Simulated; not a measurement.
# Ta6O5Pb, r2SCAN +U: a self-consistent calculation at fixed positions

Program: an electronic-structure code (development build), plane waves with its own PAW datasets. The cell is a known structure type with other elements put in, then strained and with its atoms displaced. It was generated, and needn't be a real material.

## Input

Lengths are in Å, energies in eV and positions fractional. Keys for the starting density, mixing and convergence are left out.

```yaml
crystal:
  lattice:
    - [0.001001, 0.032166, 5.350414]
    - [3.695222, -3.662185, 2.653549]
    - [3.695432, 3.663395, -2.652157]
  atoms:
    - { symbol: Ta, position: [0.279092, 0.995033, 0.530975] }
    - { symbol: Ta, position: [0.275463, 0.405455, 0.967364] }
    - { symbol: Ta, position: [0.649991, 0.038318, 0.381208] }
    - { symbol: Ta, position: [0.713655, 0.549567, 0.020622] }
    - { symbol: O, position: [0.022023, 0.26207, 0.262223] }
    - { symbol: O, position: [0.25136, 0.738752, 0.278737] }
    - { symbol: O, position: [0.014131, 0.716009, 0.735882] }
    - { symbol: O, position: [0.733504, 0.255504, 0.690948] }
    - { symbol: O, position: [0.425638, 0.03307, 0.961086] }
    - { symbol: Ta, position: [0.7861, 0.465288, 0.529627] }
    - { symbol: Ta, position: [0.245735, 0.510466, 0.47095] }
    - { symbol: Pb, position: [0.037337, 0.038136, 0.048116] }
kpoints:
  mp_grid: { grid: [4, 4, 4], shift: [0.0, 0.5, 0.5] }
magnetization:
  spin_polarized: false
scf:
  occupations: { method: gaussian, width: 0.0236 }
  lower_state_search: "off"
hamiltonian:
  pseudopotentials: { kind: paw }
  xc: r2scan
  hubbard:
    projectors: all-electron-ortho-atomic
    sites: [{ species: Ta, l: d, u_eff: 2.56 }]
basis:
  ecutwfc: 500
```

## Result

- Free energy: -74394.8610 eV per cell, -6199.5718 eV per atom (its zero depends on the PAW datasets)
- Energy extrapolated to zero smearing: -74394.8597 eV per cell
- Valence electrons: 122
- k-points at the start of the run: 32
- Spin: not polarised

Electrons near each atom are the smooth valence density's integral over a sphere (radii in Å: Ta 1.40, O 0.95, Pb 1.40). The spheres may overlap, only waves up to 11 Å⁻¹ are summed, and the values aren't ionic charges.

| Atom | Electrons |
|---|---|
| Ta 1 | 12.08 |
| Ta 2 | 11.85 |
| Ta 3 | 11.69 |
| Ta 4 | 11.63 |
| O 5 | 6.41 |
| O 6 | 6.06 |
| O 7 | 5.80 |
| O 8 | 6.01 |
| O 9 | 5.83 |
| Ta 10 | 12.03 |
| Ta 11 | 11.94 |
| Pb 12 | 13.76 |

Eigenvalues of the Hubbard occupation matrices (for one spin):

- Ta 1 5d: 0.29 0.33 0.35 0.49 0.51
- Ta 2 5d: 0.23 0.28 0.37 0.51 0.54
- Ta 3 5d: 0.28 0.33 0.34 0.49 0.55
- Ta 4 5d: 0.27 0.31 0.36 0.50 0.57
- Ta 10 5d: 0.31 0.35 0.39 0.44 0.48
- Ta 11 5d: 0.31 0.34 0.38 0.44 0.51

Long-wave Fourier components of the smooth valence density, as its integral over the cell times exp(-iG·r), in electrons:

| h k l | d, Å | Re | Im |
|---|---|---|---|
| 0 0 1 | 5.215 | -5.59 | -6.40 |
| 0 1 0 | 5.213 | -4.41 | -10.1 |
| 1 0 0 | 4.352 | 6.52 | -7.76 |
| 1 1 0 | 4.335 | 3.27 | -6.47 |
| 1 0 -1 | 4.333 | 7.83 | -0.99 |
| 1 1 -1 | 4.302 | 3.35 | -1.78 |
| 0 1 1 | 3.695 | 0.50 | -7.88 |
| 0 1 -1 | 3.679 | 1.16 | 4.27 |
| 1 0 1 | 2.819 | -1.53 | -2.15 |
| 1 -1 0 | 2.818 | -7.30 | -5.09 |
| 1 1 1 | 2.818 | -4.15 | -4.76 |
| 1 -1 -1 | 2.816 | 7.05 | 0.29 |
| 1 2 0 | 2.803 | -3.11 | -2.63 |
| 1 0 -2 | 2.803 | -13.0 | 2.67 |

This state isn't known to be the ground state.
